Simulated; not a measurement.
# Al4Ir2S8, PBE: a self-consistent calculation at fixed positions

Program: an electronic-structure code (development build), plane waves with its own PAW datasets. The cell is a known structure type with other elements put in, then strained and with its atoms displaced. It was generated, and needn't be a real material.

## Input

Lengths are in Å, energies in eV and positions fractional. Keys for the starting density, mixing and convergence are left out.

```yaml
crystal:
  lattice:
    - [0.026498, 4.988065, 5.142958]
    - [4.973025, 0.037813, 5.131642]
    - [4.94025, 4.943975, 0.070588]
  atoms:
    - { symbol: Al, position: [0.966248, 0.002544, 0.001173] }
    - { symbol: Al, position: [0.509091, 0.992231, 0.996497] }
    - { symbol: Al, position: [0.98444, 0.003264, 0.48261] }
    - { symbol: Al, position: [0.982254, 0.490302, 0.034154] }
    - { symbol: Ir, position: [0.36705, 0.358333, 0.385954] }
    - { symbol: Ir, position: [0.621215, 0.655041, 0.587755] }
    - { symbol: S, position: [0.202371, 0.243227, 0.250628] }
    - { symbol: S, position: [0.214004, 0.769934, 0.777797] }
    - { symbol: S, position: [0.250739, 0.243667, 0.789585] }
    - { symbol: S, position: [0.762091, 0.202198, 0.781861] }
    - { symbol: S, position: [0.781138, 0.252338, 0.239488] }
    - { symbol: S, position: [0.742254, 0.758556, 0.794743] }
    - { symbol: S, position: [0.242436, 0.802723, 0.197508] }
    - { symbol: S, position: [0.770696, 0.765337, 0.214982] }
kpoints:
  mp_grid: { grid: [3, 3, 3], shift: [0.0, 0.5, 0.0] }
magnetization:
  spin_polarized: false
scf:
  occupations: { method: fermi_dirac }
  lower_state_search: "off"
hamiltonian:
  pseudopotentials: { kind: paw }
  xc: pbe
basis:
  ecutwfc: 420
```

## Result

- Free energy: -33242.5461 eV per cell, -2374.4676 eV per atom (its zero depends on the PAW datasets)
- Energy extrapolated to zero smearing: -33242.4181 eV per cell
- Valence electrons: 94
- k-points at the start of the run: 14
- Spin: not polarised

Electrons near each atom are the smooth valence density's integral over a sphere (radii in Å: Al 1.40, Ir 1.40, S 1.32). The spheres may overlap, only waves up to 11 Å⁻¹ are summed, and the values aren't ionic charges.

| Atom | Electrons |
|---|---|
| Al 1 | 2.85 |
| Al 2 | 2.69 |
| Al 3 | 2.39 |
| Al 4 | 2.74 |
| Ir 5 | 15.81 |
| Ir 6 | 15.95 |
| S 7 | 5.59 |
| S 8 | 5.48 |
| S 9 | 5.51 |
| S 10 | 5.56 |
| S 11 | 5.62 |
| S 12 | 5.53 |
| S 13 | 5.46 |
| S 14 | 5.89 |

Long-wave Fourier components of the smooth valence density, as its integral over the cell times exp(-iG·r), in electrons:

| h k l | d, Å | Re | Im |
|---|---|---|---|
| 1 1 1 | 5.820 | 12.7 | 1.76 |
| 1 0 0 | 5.779 | -12.2 | 0.28 |
| 0 1 0 | 5.762 | -8.90 | 0.55 |
| 0 0 1 | 5.713 | -12.4 | -2.52 |
| 1 1 0 | 5.101 | -4.48 | -1.18 |
| 1 0 1 | 4.947 | 4.38 | -1.42 |
| 0 1 1 | 4.943 | 0.47 | 2.64 |
| 2 1 1 | 3.580 | -23.7 | -0.90 |
| 1 2 1 | 3.571 | -23.1 | 1.60 |
| 1 0 -1 | 3.529 | 22.7 | 1.02 |
| 0 1 -1 | 3.523 | 22.9 | -1.52 |
| 1 -1 0 | 3.499 | 22.8 | 2.50 |
| 1 1 2 | 3.494 | -22.9 | -3.98 |
| 2 2 1 | 3.082 | 12.8 | 1.74 |

This state isn't known to be the ground state.
